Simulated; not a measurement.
# Mg3La, PBE: a self-consistent calculation at fixed positions

Program: an electronic-structure code (development build), plane waves with its own PAW datasets. The cell is a known structure type with other elements put in, at an estimated volume. It was generated, and needn't be a real material.

## Input

Lengths are in Å, energies in eV and positions fractional. Keys for the starting density, mixing and convergence are left out.

```yaml
crystal:
  lattice:
    - [0.0, 3.763786, 3.763786]
    - [3.763786, 0.0, 3.763786]
    - [3.763786, 3.763786, 0.0]
  atoms:
    - { symbol: Mg, position: [0.25, 0.25, 0.25] }
    - { symbol: Mg, position: [0.75, 0.75, 0.75] }
    - { symbol: Mg, position: [0.5, 0.5, 0.5] }
    - { symbol: La, position: [0.0, 0.0, 0.0] }
kpoints:
  mp_grid: { grid: [4, 4, 4], shift: [0.0, 0.0, 0.0] }
magnetization:
  spin_polarized: false
scf:
  occupations: { method: gaussian, width: 0.0179 }
  lower_state_search: "off"
hamiltonian:
  pseudopotentials: { kind: paw }
  xc: pbe
basis:
  ecutwfc: 420
```

## Result

- Free energy: -12022.0414 eV per cell, -3005.5104 eV per atom (its zero depends on the PAW datasets)
- Energy extrapolated to zero smearing: -12022.0410 eV per cell
- Valence electrons: 41
- k-points at the start of the run: 8
- Spin: not polarised

Electrons near each atom are the smooth valence density's integral over a sphere (radii in Å: Mg 1.40, La 1.40). The spheres may overlap, only waves up to 11 Å⁻¹ are summed, and the values aren't ionic charges.

| Atom | Electrons |
|---|---|
| Mg 1 | 8.92 |
| Mg 2 | 8.92 |
| Mg 3 | 8.82 |
| La 4 | 8.24 |

Long-wave Fourier components of the smooth valence density, as its integral over the cell times exp(-iG·r), in electrons:

| h k l | d, Å | Re | Im |
|---|---|---|---|
| 0 0 1 | 4.346 | -1.78 | 0.00 |
| 0 1 0 | 4.346 | -1.78 | 0.00 |
| 1 0 0 | 4.346 | -1.78 | 0.00 |
| 1 1 1 | 4.346 | -1.78 | 0.00 |
| 0 1 1 | 3.764 | -2.31 | 0.00 |
| 1 0 1 | 3.764 | -2.31 | 0.00 |
| 1 1 0 | 3.764 | -2.31 | 0.00 |
| 0 1 -1 | 2.661 | 23.1 | 0.00 |
| 1 0 -1 | 2.661 | 23.1 | 0.00 |
| 1 1 2 | 2.661 | 23.1 | 0.00 |
| 1 -1 0 | 2.661 | 23.1 | 0.00 |
| 1 2 1 | 2.661 | 23.1 | 0.00 |
| 2 1 1 | 2.661 | 23.1 | 0.00 |
| 1 1 -1 | 2.270 | -3.95 | 0.00 |

This state isn't known to be the ground state.
